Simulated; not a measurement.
# PbTiO3, PBE0: a self-consistent calculation at fixed positions

Program: an electronic-structure code (development build), plane waves with its own PAW datasets. The cell matches entry 2107530 of the Crystallography Open Database, at 1.021 times its volume per atom.

## Input

Lengths are in Å, energies in eV and positions fractional. Keys for the starting density, mixing and convergence are left out.

```yaml
crystal:
  lattice:
    - [3.991665, 0.0, 0.0]
    - [0.0, 3.991665, 0.0]
    - [0.0, 0.0, 3.991665]
  atoms:
    - { symbol: Pb, position: [0.0, 0.0, 0.0] }
    - { symbol: Ti, position: [0.5, 0.5, 0.5], spin: 1.0 }
    - { symbol: O, position: [0.0, 0.5, 0.5] }
    - { symbol: O, position: [0.5, 0.0, 0.5] }
    - { symbol: O, position: [0.5, 0.5, 0.0] }
kpoints:
  mp_grid: { grid: [3, 3, 3], shift: [0, 0, 0] }
magnetization:
  spin_polarized: true
scf:
  occupations: { method: cold, width: 0.0838 }
hamiltonian:
  pseudopotentials: { kind: paw }
  xc: pbe0
basis:
  ecutwfc: 420
```

## Result

The hybrid ran on the mesh above. Its free energy and density were then corrected to a 5×5×5 mesh, by adding the change that a PBE run showed between the two meshes.

- Free energy: -16112.1616 eV per cell, -3222.4323 eV per atom (its zero depends on the PAW datasets)
- Valence electrons: 44
- k-points at the start of the run: 4
- Spin: collinear, with every site's spin moment under 0.01 μB

Electrons near each atom are the smooth valence density's integral over a sphere (radii in Å: Pb 1.40, Ti 1.40, O 0.95). The spheres may overlap, only waves up to 11 Å⁻¹ are summed, and the values aren't ionic charges.

| Atom | Electrons |
|---|---|
| Pb 1 | 11.72 |
| Ti 2 | 11.58 |
| O 3 | 5.71 |
| O 4 | 5.71 |
| O 5 | 5.71 |

Long-wave Fourier components of the smooth valence density, as its integral over the cell times exp(-iG·r), in electrons:

| h k l | d, Å | Re | Im |
|---|---|---|---|
| 0 0 1 | 3.992 | -4.32 | 0.00 |
| 0 1 0 | 3.992 | -4.32 | 0.00 |
| 1 0 0 | 3.992 | -4.32 | 0.00 |
| 0 1 1 | 2.822 | 9.34 | 0.00 |
| 0 1 -1 | 2.822 | 9.34 | 0.00 |
| 1 0 1 | 2.822 | 9.34 | 0.00 |
| 1 0 -1 | 2.822 | 9.34 | 0.00 |
| 1 1 0 | 2.822 | 9.34 | 0.00 |
| 1 -1 0 | 2.822 | 9.34 | 0.00 |
| 1 1 1 | 2.305 | 10.7 | 0.00 |
| 1 1 -1 | 2.305 | 10.7 | 0.00 |
| 1 -1 1 | 2.305 | 10.7 | 0.00 |
| 1 -1 -1 | 2.305 | 10.7 | 0.00 |
| 0 0 2 | 1.996 | 18.1 | 0.00 |

This state isn't known to be the ground state. A hybrid can settle in a wrong state on a partly filled d or f shell, so these values are doubtful.
